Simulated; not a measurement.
# Li2Yb2F8, LDA: a self-consistent calculation at fixed positions

Program: an electronic-structure code (development build), plane waves with its own PAW datasets. The cell is a slab in vacuum. It was generated, and needn't be a real material.

## Input

Lengths are in Å, energies in eV and positions fractional. Keys for the starting density, mixing and convergence are left out.

```yaml
crystal:
  lattice:
    - [5.104988, 0.0, 0.0]
    - [2.543053, 5.823001, 0.0]
    - [0.0, 0.0, 21.21288781]
  atoms:
    - { symbol: Li, position: [0.099923, 0.808657, 0.43252791] }
    - { symbol: Li, position: [0.797288, 0.407381, 0.49406873] }
    - { symbol: Yb, position: [0.508735, 0.010098, 0.53664896] }
    - { symbol: Yb, position: [0.170085, 0.597128, 0.59113471] }
    - { symbol: F, position: [0.528579, 0.347875, 0.54086675] }
    - { symbol: F, position: [0.057916, 0.564808, 0.40069981] }
    - { symbol: F, position: [0.159933, 0.201084, 0.46075629] }
    - { symbol: F, position: [0.25501, 0.763577, 0.51263918] }
    - { symbol: F, position: [0.140856, 0.268647, 0.5993002] }
    - { symbol: F, position: [0.854068, 0.60704, 0.52768777] }
    - { symbol: F, position: [0.683598, 0.040075, 0.44982572] }
    - { symbol: F, position: [0.568887, 0.460284, 0.40797955] }
kpoints:
  mp_grid: { grid: [4, 3, 1], shift: [0.0, 0.0, 0.0] }
magnetization:
  spin_polarized: false
scf:
  occupations: { method: fermi_dirac, width: 0.0833 }
  lower_state_search: "off"
hamiltonian:
  pseudopotentials: { kind: paw }
  xc: lda
efield:
  axis: 3
  dipole_correction: true
basis:
  ecutwfc: 420
```

## Result

- Free energy: -33881.5876 eV per cell, -2823.4656 eV per atom (its zero depends on the PAW datasets)
- Energy extrapolated to zero smearing: -33881.3671 eV per cell
- Valence electrons: 110
- k-points at the start of the run: 7
- Spin: not polarised

Electrons near each atom are the smooth valence density's integral over a sphere (radii in Å: Li 1.40, Yb 1.40, F 0.96). The spheres may overlap, only waves up to 11 Å⁻¹ are summed, and the values aren't ionic charges.

| Atom | Electrons |
|---|---|
| Li 1 | 3.53 |
| Li 2 | 4.78 |
| Yb 3 | 22.09 |
| Yb 4 | 22.35 |
| F 5 | 6.72 |
| F 6 | 6.44 |
| F 7 | 6.59 |
| F 8 | 6.70 |
| F 9 | 6.69 |
| F 10 | 6.74 |
| F 11 | 6.64 |
| F 12 | 6.40 |

Long-wave Fourier components of the smooth valence density, as the integral over the cell of the density times exp(-iG·r), in electrons:

| h k l | d, Å | Re | Im |
|---|---|---|---|
| 0 0 1 | 21.213 | -99.8 | 12.5 |
| 0 0 2 | 10.606 | 72.9 | -21.7 |
| 0 0 3 | 7.071 | -38.2 | 25.8 |
| 0 1 0 | 5.823 | -10.8 | 2.97 |
| 0 1 1 | 5.615 | 3.84 | -4.82 |
| 0 1 -1 | 5.615 | 9.14 | 0.14 |
| 0 0 4 | 5.303 | 6.39 | -24.7 |
| 0 1 2 | 5.104 | 9.56 | 4.89 |
| 0 1 -2 | 5.104 | -0.50 | -3.44 |
| 1 0 0 | 4.678 | -5.24 | -19.8 |
| 1 1 0 | 4.673 | -19.4 | 24.5 |
| 1 0 1 | 4.569 | 18.7 | 17.1 |
| 1 0 -1 | 4.569 | -4.46 | 15.1 |
| 1 1 1 | 4.563 | 11.5 | -26.9 |

This state isn't known to be the ground state.
